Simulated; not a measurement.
# NaScO2, a composed functional: a self-consistent calculation at fixed positions

Program: an electronic-structure code (development build), plane waves with its own PAW datasets. The cell is strained, with displaced atoms. It was generated, and needn't be a real material.

## Input

Lengths are in Å, energies in eV and positions fractional. Keys for the starting density, mixing and convergence are left out.

```yaml
crystal:
  lattice:
    - [3.141214, -0.014925, -0.034766]
    - [-1.583533, 2.68699, 0.006448]
    - [-0.050937, -1.807978, 5.211616]
  atoms:
    - { symbol: Na, position: [0.503758, 0.942498, 0.466358] }
    - { symbol: Sc, position: [0.969287, 0.077885, 0.977886] }
    - { symbol: O, position: [0.24791, 0.544276, 0.794609] }
    - { symbol: O, position: [0.747817, 0.471042, 0.233065] }
kpoints:
  mp_grid: { grid: [5, 5, 2], shift: [0, 0, 0] }
magnetization:
  spin_polarized: false
scf:
  occupations: { method: fermi_dirac }
hamiltonian:
  pseudopotentials: { kind: paw }
  xc:
    exchange: pbe
    correlation: pbe
    exx: { coeff: 0.154, omega: 0.3 }
basis:
  ecutwfc: 420
```

## Result

The hybrid ran on the mesh above. Its free energy and density were then corrected to a 7×7×4 mesh, by adding the change that a PBE run showed between the two meshes.

- Free energy: -4762.7145 eV per cell, -1190.6786 eV per atom (its zero depends on the PAW datasets)
- Valence electrons: 32
- k-points at the start of the run: 26
- Spin: not polarised

Electrons near each atom are the smooth valence density's integral over a sphere (radii in Å: Na 1.40, Sc 1.40, O 0.95). The spheres may overlap, only waves up to 11 Å⁻¹ are summed, and the values aren't ionic charges.

| Atom | Electrons |
|---|---|
| Na 1 | 8.75 |
| Sc 2 | 10.44 |
| O 3 | 5.83 |
| O 4 | 5.76 |

Long-wave Fourier components of the smooth valence density, as the integral over the cell of the density times exp(-iG·r), in electrons:

| h k l | d, Å | Re | Im |
|---|---|---|---|
| 0 0 1 | 5.203 | 3.06 | -0.72 |
| 1 -1 0 | 2.688 | -3.41 | 5.90 |
| 1 0 0 | 2.648 | -0.78 | 1.23 |
| 0 1 -1 | 2.644 | -1.40 | -4.24 |
| 0 0 2 | 2.602 | 3.58 | 5.44 |
| 1 0 -1 | 2.569 | 3.56 | -1.96 |
| 1 -1 1 | 2.557 | 1.72 | 3.16 |
| 0 1 0 | 2.528 | 2.74 | 0.01 |
| 1 -1 -1 | 2.248 | 15.3 | 0.16 |
| 0 1 -2 | 2.218 | 16.0 | -2.69 |
| 1 0 1 | 2.195 | 16.8 | 2.06 |
| 1 0 -2 | 2.066 | -3.08 | 1.56 |
| 1 -1 2 | 2.036 | -4.00 | 3.37 |
| 0 1 1 | 2.025 | -3.17 | -4.03 |

This state isn't known to be the ground state.
